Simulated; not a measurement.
# Sb4Zr4Pd4, r2SCAN: a self-consistent calculation at fixed positions

Program: an electronic-structure code (development build), plane waves with its own PAW datasets. The cell is strained, with displaced atoms. It was generated, and needn't be a real material.

## Input

Lengths are in Å, energies in eV and positions fractional. Keys for the starting density, mixing and convergence are left out.

```yaml
crystal:
  lattice:
    - [6.962746, 0.008905, 0.041759]
    - [0.005605, 4.286487, -0.024383]
    - [0.04823, -0.04474, 7.918657]
  atoms:
    - { symbol: Sb, position: [0.256415, 0.231913, 0.11548] }
    - { symbol: Sb, position: [0.234422, 0.746479, 0.616473] }
    - { symbol: Sb, position: [0.753367, 0.258856, 0.389506] }
    - { symbol: Sb, position: [0.747259, 0.747721, 0.886693] }
    - { symbol: Zr, position: [0.522774, 0.267961, 0.695642] }
    - { symbol: Zr, position: [0.982379, 0.755511, 0.201672] }
    - { symbol: Zr, position: [0.011485, 0.253298, 0.797496] }
    - { symbol: Zr, position: [0.479301, 0.754633, 0.302808] }
    - { symbol: Pd, position: [0.65043, 0.271754, 0.077538] }
    - { symbol: Pd, position: [0.849856, 0.749658, 0.565168] }
    - { symbol: Pd, position: [0.153088, 0.255588, 0.43482] }
    - { symbol: Pd, position: [0.344245, 0.754586, 0.931573] }
kpoints:
  mp_grid: { grid: [3, 4, 3], shift: [0.0, 0.5, 0.0] }
magnetization:
  spin_polarized: false
scf:
  occupations: { method: fermi_dirac }
  lower_state_search: "off"
hamiltonian:
  pseudopotentials: { kind: paw }
  xc: r2scan
basis:
  ecutwfc: 500
```

## Result

- Free energy: -70729.0079 eV per cell, -5894.0840 eV per atom (its zero depends on the PAW datasets)
- Energy extrapolated to zero smearing: -70728.9103 eV per cell
- Valence electrons: 180
- k-points at the start of the run: 18
- Spin: not polarised

Electrons near each atom are the smooth valence density's integral over a sphere (radii in Å: Sb 1.40, Zr 1.40, Pd 1.40). The spheres may overlap, only waves up to 11 Å⁻¹ are summed, and the values aren't ionic charges.

| Atom | Electrons |
|---|---|
| Sb 1 | 13.43 |
| Sb 2 | 13.44 |
| Sb 3 | 13.45 |
| Sb 4 | 13.41 |
| Zr 5 | 9.92 |
| Zr 6 | 9.93 |
| Zr 7 | 9.96 |
| Zr 8 | 9.93 |
| Pd 9 | 17.50 |
| Pd 10 | 17.54 |
| Pd 11 | 17.52 |
| Pd 12 | 17.49 |

Long-wave Fourier components of the smooth valence density, as its integral over the cell times exp(-iG·r), in electrons:

| h k l | d, Å | Re | Im |
|---|---|---|---|
| 0 0 1 | 7.918 | -1.52 | -0.64 |
| 1 0 0 | 6.962 | 1.17 | 0.10 |
| 1 0 1 | 5.260 | -22.2 | 1.05 |
| 1 0 -1 | 5.197 | -22.7 | -2.25 |
| 0 1 0 | 4.286 | -2.43 | 0.27 |
| 0 0 2 | 3.959 | 17.2 | -1.31 |
| 0 1 -1 | 3.788 | 23.0 | 1.80 |
| 0 1 1 | 3.752 | -21.3 | 0.08 |
| 1 1 0 | 3.654 | 1.91 | -1.78 |
| 1 -1 0 | 3.646 | 0.48 | -4.64 |
| 2 0 0 | 3.481 | -30.5 | -0.86 |
| 1 0 2 | 3.459 | -4.40 | -0.30 |
| 1 0 -2 | 3.424 | 5.71 | -0.66 |
| 1 -1 1 | 3.332 | -8.40 | -2.14 |

This state isn't known to be the ground state.
